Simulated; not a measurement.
# Ag6Se4Rb2, r2SCAN: a self-consistent calculation at fixed positions

Program: an electronic-structure code (development build), plane waves with its own PAW datasets. The cell is a slab in vacuum. It was generated, and needn't be a real material.

## Input

Lengths are in Å, energies in eV and positions fractional. Keys for the starting density, mixing and convergence are left out.

```yaml
crystal:
  lattice:
    - [8.244947, 0.0, 0.0]
    - [3.43894, 8.112496, 0.0]
    - [0.0, 0.0, 20.4870416]
  atoms:
    - { symbol: Ag, position: [0.050683, 0.624982, 0.46431406] }
    - { symbol: Ag, position: [0.848332, 0.401973, 0.44088762] }
    - { symbol: Se, position: [0.919927, 0.799884, 0.55991254] }
    - { symbol: Se, position: [0.836499, 0.233795, 0.55411331] }
    - { symbol: Ag, position: [0.05138, 0.369274, 0.57448451] }
    - { symbol: Ag, position: [0.715503, 0.660809, 0.53567887] }
    - { symbol: Ag, position: [0.220935, 0.593449, 0.58510359] }
    - { symbol: Ag, position: [0.532546, 0.460312, 0.52363238] }
    - { symbol: Se, position: [0.335236, 0.310734, 0.49568241] }
    - { symbol: Se, position: [0.604445, 0.690588, 0.41489641] }
    - { symbol: Rb, position: [0.203483, 0.969887, 0.4853966] }
    - { symbol: Rb, position: [0.710062, 0.047076, 0.43288754] }
kpoints:
  mp_grid: { grid: [3, 3, 1], shift: [0.0, 0.5, 0.0] }
magnetization:
  spin_polarized: false
scf:
  occupations: { method: fermi_dirac, width: 0.1427 }
  lower_state_search: "off"
hamiltonian:
  pseudopotentials: { kind: paw }
  xc: r2scan
efield:
  axis: 3
  dipole_correction: true
basis:
  ecutwfc: 500
```

## Result

- Free energy: -74092.9208 eV per cell, -6174.4101 eV per atom (its zero depends on the PAW datasets)
- Energy extrapolated to zero smearing: -74092.8945 eV per cell
- Valence electrons: 196
- k-points at the start of the run: 5
- Spin: not polarised

Electrons near each atom are the smooth valence density's integral over a sphere (radii in Å: Ag 1.40, Se 1.40, Rb 1.40). The spheres may overlap, only waves up to 11 Å⁻¹ are summed, and the values aren't ionic charges.

| Atom | Electrons |
|---|---|
| Ag 1 | 18.02 |
| Ag 2 | 17.98 |
| Se 3 | 15.13 |
| Se 4 | 15.00 |
| Ag 5 | 18.01 |
| Ag 6 | 18.09 |
| Ag 7 | 18.05 |
| Ag 8 | 18.10 |
| Se 9 | 14.99 |
| Se 10 | 14.94 |
| Rb 11 | 7.46 |
| Rb 12 | 7.46 |

Long-wave Fourier components of the smooth valence density, as its integral over the cell times exp(-iG·r), in electrons:

| h k l | d, Å | Re | Im |
|---|---|---|---|
| 0 0 1 | 20.487 | -182 | 12.3 |
| 0 0 2 | 10.243 | 143 | -22.0 |
| 0 1 0 | 8.113 | -70.9 | 8.45 |
| 1 0 0 | 7.591 | 27.4 | 23.4 |
| 0 1 1 | 7.543 | 68.7 | -14.3 |
| 0 1 -1 | 7.543 | 62.5 | 1.30 |
| 1 0 1 | 7.118 | -14.1 | -8.99 |
| 1 0 -1 | 7.118 | -35.1 | -34.4 |
| 1 1 0 | 7.094 | -10.2 | 0.91 |
| 0 0 3 | 6.829 | -90.7 | 27.2 |
| 1 1 1 | 6.703 | -3.33 | 2.17 |
| 1 1 -1 | 6.703 | 21.6 | -5.00 |
| 0 1 2 | 6.360 | -56.2 | 14.7 |
| 0 1 -2 | 6.360 | -46.1 | -11.7 |

This state isn't known to be the ground state.
